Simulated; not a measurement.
# GeSrLi2S4, r2SCAN with spin-orbit coupling: a self-consistent calculation at fixed positions

Program: an electronic-structure code (development build), plane waves with its own PAW datasets. The cell is a known structure type with other elements put in, at an estimated volume. It was generated, and needn't be a real material.

## Input

Lengths are in Å, energies in eV and positions fractional. Keys for the starting density, mixing and convergence are left out.

```yaml
crystal:
  lattice:
    - [-3.295905, 3.295905, 3.919054]
    - [3.295905, -3.295905, 3.919054]
    - [3.295905, 3.295905, -3.919054]
  atoms:
    - { symbol: Ge, position: [0.0, 0.0, 0.0] }
    - { symbol: Sr, position: [0.5, 0.5, 0.0] }
    - { symbol: Li, position: [0.25, 0.75, 0.5] }
    - { symbol: Li, position: [0.75, 0.25, 0.5] }
    - { symbol: S, position: [0.03526, 0.03526, 0.4132] }
    - { symbol: S, position: [0.96474, 0.37794, 0.0] }
    - { symbol: S, position: [0.62206, 0.62206, 0.5868] }
    - { symbol: S, position: [0.37794, 0.96474, 0.0] }
kpoints:
  mp_grid: { grid: [4, 4, 4], shift: [0.0, 0.0, 0.0] }
magnetization:
  noncollinear: true
  spin_orbit: true
scf:
  occupations: { method: fermi_dirac }
hamiltonian:
  pseudopotentials: { kind: paw_fr }
  xc: r2scan
basis:
  ecutwfc: 500
```

## Result

- Free energy: -11894.3386 eV per cell, -1486.7923 eV per atom (its zero depends on the PAW datasets)
- Energy extrapolated to zero smearing: -11894.3386 eV per cell
- Valence electrons: 54
- k-points at the start of the run: 13
- Spin: spinor wavefunctions, with every site's spin moment under 0.01 μB

Electrons near each atom are the smooth valence density's integral over a sphere (radii in Å: Ge 1.40, Sr 1.40, Li 1.40, S 1.32). The spheres may overlap, only waves up to 11 Å⁻¹ are summed, and the values aren't ionic charges.

| Atom | Electrons |
|---|---|
| Ge 1 | 12.96 |
| Sr 2 | 7.97 |
| Li 3 | 2.87 |
| Li 4 | 2.87 |
| S 5 | 5.35 |
| S 6 | 5.35 |
| S 7 | 5.35 |
| S 8 | 5.35 |

Long-wave Fourier components of the smooth valence density, as its integral over the cell times exp(-iG·r), in electrons:

| h k l | d, Å | Re | Im |
|---|---|---|---|
| 0 1 0 | 5.045 | 7.02 | 0.00 |
| 0 1 -1 | 5.045 | 7.02 | 0.00 |
| 1 0 0 | 5.045 | 7.02 | 0.00 |
| 1 0 -1 | 5.045 | 7.02 | 0.00 |
| 0 0 1 | 4.661 | 15.0 | 0.00 |
| 1 -1 0 | 4.661 | 15.0 | 0.00 |
| 1 1 -1 | 3.919 | 4.23 | 0.00 |
| 1 -1 -1 | 3.296 | 8.39 | 0.00 |
| 1 -1 1 | 3.296 | 8.39 | 0.00 |
| 0 2 -1 | 3.000 | 17.5 | 8.33 |
| 1 1 0 | 3.000 | 17.5 | -8.33 |
| 1 1 -2 | 3.000 | 17.5 | -8.33 |
| 2 0 -1 | 3.000 | 17.5 | 8.33 |
| 0 1 1 | 2.759 | 3.94 | -4.12 |

This state isn't known to be the ground state.
